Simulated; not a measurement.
# Ru2Si2Lu, a composed functional: a self-consistent calculation at fixed positions

Program: an electronic-structure code (development build), plane waves with its own PAW datasets. The cell is a known structure type with other elements put in, at an estimated volume. It was generated, and needn't be a real material.

## Input

Lengths are in Å, energies in eV and positions fractional. Keys for the starting density, mixing and convergence are left out.

```yaml
crystal:
  lattice:
    - [0.0, 4.054842, 0.0]
    - [4.054842, 0.0, 0.0]
    - [2.027421, 2.027421, -4.873709]
  atoms:
    - { symbol: Ru, position: [0.75, 0.25, 0.5] }
    - { symbol: Ru, position: [0.25, 0.75, 0.5] }
    - { symbol: Si, position: [0.375, 0.375, 0.25] }
    - { symbol: Si, position: [0.625, 0.625, 0.75] }
    - { symbol: Lu, position: [0.0, 0.0, 0.0] }
kpoints:
  mp_grid: { grid: [3, 3, 3], shift: [0, 0, 0] }
magnetization:
  spin_polarized: false
scf:
  occupations: { method: fermi_dirac }
hamiltonian:
  pseudopotentials: { kind: paw }
  xc: { exchange: pbe, correlation: pbe, exx: { coeff: 0.357 } }
basis:
  ecutwfc: 420
```

## Result

The hybrid ran on the mesh above. Its free energy and density were then corrected to a 5×5×4 mesh, by adding the change that a PBE run showed between the two meshes.

- Free energy: -27768.3415 eV per cell, -5553.6683 eV per atom (its zero depends on the PAW datasets)
- Valence electrons: 65
- k-points at the start of the run: 6
- Spin: not polarised

Electrons near each atom are the smooth valence density's integral over a sphere (radii in Å: Ru 1.40, Si 1.40, Lu 1.40). The spheres may overlap, only waves up to 11 Å⁻¹ are summed, and the values aren't ionic charges.

| Atom | Electrons |
|---|---|
| Ru 1 | 15.59 |
| Ru 2 | 15.59 |
| Si 3 | 4.07 |
| Si 4 | 4.07 |
| Lu 5 | 22.74 |

Long-wave Fourier components of the smooth valence density, as its integral over the cell times exp(-iG·r), in electrons:

| h k l | d, Å | Re | Im |
|---|---|---|---|
| 0 0 1 | 4.874 | -5.24 | 0.00 |
| 0 1 0 | 3.744 | 16.7 | 0.00 |
| 0 1 1 | 3.744 | 16.7 | 0.00 |
| 1 0 0 | 3.744 | 16.7 | 0.00 |
| 1 0 1 | 3.744 | 16.7 | 0.00 |
| 1 1 1 | 2.867 | -0.03 | 0.00 |
| 1 -1 0 | 2.867 | -0.02 | 0.00 |
| 0 1 2 | 2.535 | 16.2 | 0.00 |
| 0 1 -1 | 2.535 | 16.2 | 0.00 |
| 1 0 2 | 2.535 | 16.2 | 0.00 |
| 1 0 -1 | 2.535 | 16.2 | 0.00 |
| 1 1 0 | 2.471 | 30.7 | 0.00 |
| 1 1 2 | 2.471 | 30.7 | 0.00 |
| 1 -1 1 | 2.471 | 30.7 | 0.00 |

This state isn't known to be the ground state.
